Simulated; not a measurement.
# HoAg, PBE: a self-consistent calculation at fixed positions

Program: an electronic-structure code (development build), plane waves with its own PAW datasets. The cell is disordered. It was generated, and needn't be a real material.

## Input

Lengths are in Å, energies in eV and positions fractional. Keys for the starting density, mixing and convergence are left out.

```yaml
crystal:
  lattice:
    - [3.665392, -0.012651, 0.093705]
    - [0.156954, 3.916765, -0.498684]
    - [1.050485, -0.776085, 3.683167]
  atoms:
    - { symbol: Ho, position: [0.72027, 0.346309, 0.844618] }
    - { symbol: Ag, position: [0.348171, 0.964777, 0.323399] }
kpoints:
  mp_grid: { grid: [5, 5, 5], shift: [0.0, 0.0, 0.5] }
magnetization:
  spin_polarized: false
scf:
  occupations: { method: fermi_dirac }
  lower_state_search: "off"
hamiltonian:
  pseudopotentials: { kind: paw }
  xc: pbe
basis:
  ecutwfc: 420
```

## Result

- Free energy: -18906.9683 eV per cell, -9453.4842 eV per atom (its zero depends on the PAW datasets)
- Energy extrapolated to zero smearing: -18906.6164 eV per cell
- Valence electrons: 40
- k-points at the start of the run: 63
- Spin: not polarised

Electrons near each atom are the smooth valence density's integral over a sphere (radii in Å: Ho 1.40, Ag 1.40). The spheres may overlap, only waves up to 11 Å⁻¹ are summed, and the values aren't ionic charges.

| Atom | Electrons |
|---|---|
| Ho 1 | 19.07 |
| Ag 2 | 18.24 |

Long-wave Fourier components of the smooth valence density, as its integral over the cell times exp(-iG·r), in electrons:

| h k l | d, Å | Re | Im |
|---|---|---|---|
| 0 1 0 | 3.729 | 5.35 | -9.52 |
| 0 0 1 | 3.527 | 2.13 | -0.17 |
| 1 0 0 | 3.473 | -10.8 | 3.25 |
| 0 1 -1 | 3.128 | -22.1 | 10.2 |
| 1 0 1 | 2.999 | -18.4 | 16.5 |
| 1 1 0 | 2.732 | 7.14 | -15.9 |
| 1 -1 1 | 2.550 | -0.56 | -1.34 |
| 1 -1 0 | 2.386 | -15.6 | -15.0 |
| 0 1 1 | 2.223 | 1.60 | -19.1 |
| 1 1 1 | 2.170 | 2.85 | 12.5 |
| 1 0 -1 | 2.155 | 16.3 | 5.83 |
| 1 1 -1 | 2.150 | 10.9 | -9.59 |
| 0 2 -1 | 1.932 | -0.96 | 12.3 |
| 0 2 0 | 1.864 | 3.72 | 11.2 |

This state isn't known to be the ground state.
